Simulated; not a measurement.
# Sr2S2Cu2Sb2, a composed functional: a self-consistent calculation at fixed positions

Program: an electronic-structure code (development build), plane waves with its own PAW datasets. The cell is a known structure type with other elements put in, at an estimated volume. It was generated, and needn't be a real material.

## Input

Lengths are in Å, energies in eV and positions fractional. Keys for the starting density, mixing and convergence are left out.

```yaml
crystal:
  lattice:
    - [4.291403, 0.0, 0.0]
    - [0.0, 4.291403, 0.0]
    - [0.0, 0.0, 9.39314]
  atoms:
    - { symbol: Sr, position: [0.25, 0.25, 0.1677] }
    - { symbol: Sr, position: [0.75, 0.75, 0.8323] }
    - { symbol: S, position: [0.25, 0.25, 0.6648] }
    - { symbol: S, position: [0.75, 0.75, 0.3352] }
    - { symbol: Cu, position: [0.25, 0.75, 0.0] }
    - { symbol: Cu, position: [0.75, 0.25, 0.0] }
    - { symbol: Sb, position: [0.25, 0.75, 0.5] }
    - { symbol: Sb, position: [0.75, 0.25, 0.5] }
kpoints:
  mp_grid: { grid: [4, 4, 2], shift: [0.0, 0.0, 0.5] }
magnetization:
  spin_polarized: false
scf:
  occupations: { method: fermi_dirac }
  lower_state_search: "off"
hamiltonian:
  pseudopotentials: { kind: paw }
  xc: { exchange: { slater: 0.6, pbe: 0.4 }, correlation: pbe }
basis:
  ecutwfc: 420
```

## Result

- Free energy: -34508.8433 eV per cell, -4313.6054 eV per atom (its zero depends on the PAW datasets)
- Energy extrapolated to zero smearing: -34508.7609 eV per cell
- Valence electrons: 100
- k-points at the start of the run: 6
- Spin: not polarised

Electrons near each atom are the smooth valence density's integral over a sphere (radii in Å: Sr 1.40, S 1.32, Cu 1.40, Sb 1.40). The spheres may overlap, only waves up to 11 Å⁻¹ are summed, and the values aren't ionic charges.

| Atom | Electrons |
|---|---|
| Sr 1 | 8.24 |
| Sr 2 | 8.24 |
| S 3 | 5.33 |
| S 4 | 5.33 |
| Cu 5 | 18.50 |
| Cu 6 | 18.50 |
| Sb 7 | 13.18 |
| Sb 8 | 13.18 |

Long-wave Fourier components of the smooth valence density, as its integral over the cell times exp(-iG·r), in electrons:

| h k l | d, Å | Re | Im |
|---|---|---|---|
| 0 0 1 | 9.393 | 12.2 | 0.00 |
| 0 0 2 | 4.697 | 46.1 | 0.00 |
| 0 1 1 | 3.903 | -4.13 | 0.00 |
| 0 1 -1 | 3.903 | 4.13 | 0.00 |
| 1 0 1 | 3.903 | -4.13 | 0.00 |
| 1 0 -1 | 3.903 | 4.13 | 0.00 |
| 0 1 2 | 3.168 | -13.3 | 0.00 |
| 0 1 -2 | 3.168 | 13.3 | 0.00 |
| 1 0 2 | 3.168 | -13.3 | 0.00 |
| 1 0 -2 | 3.168 | 13.3 | 0.00 |
| 0 0 3 | 3.131 | 7.26 | 0.00 |
| 1 1 0 | 3.034 | 32.3 | 0.00 |
| 1 -1 0 | 3.034 | -32.3 | 0.00 |
| 1 1 1 | 2.888 | 9.64 | 0.00 |

This state isn't known to be the ground state.
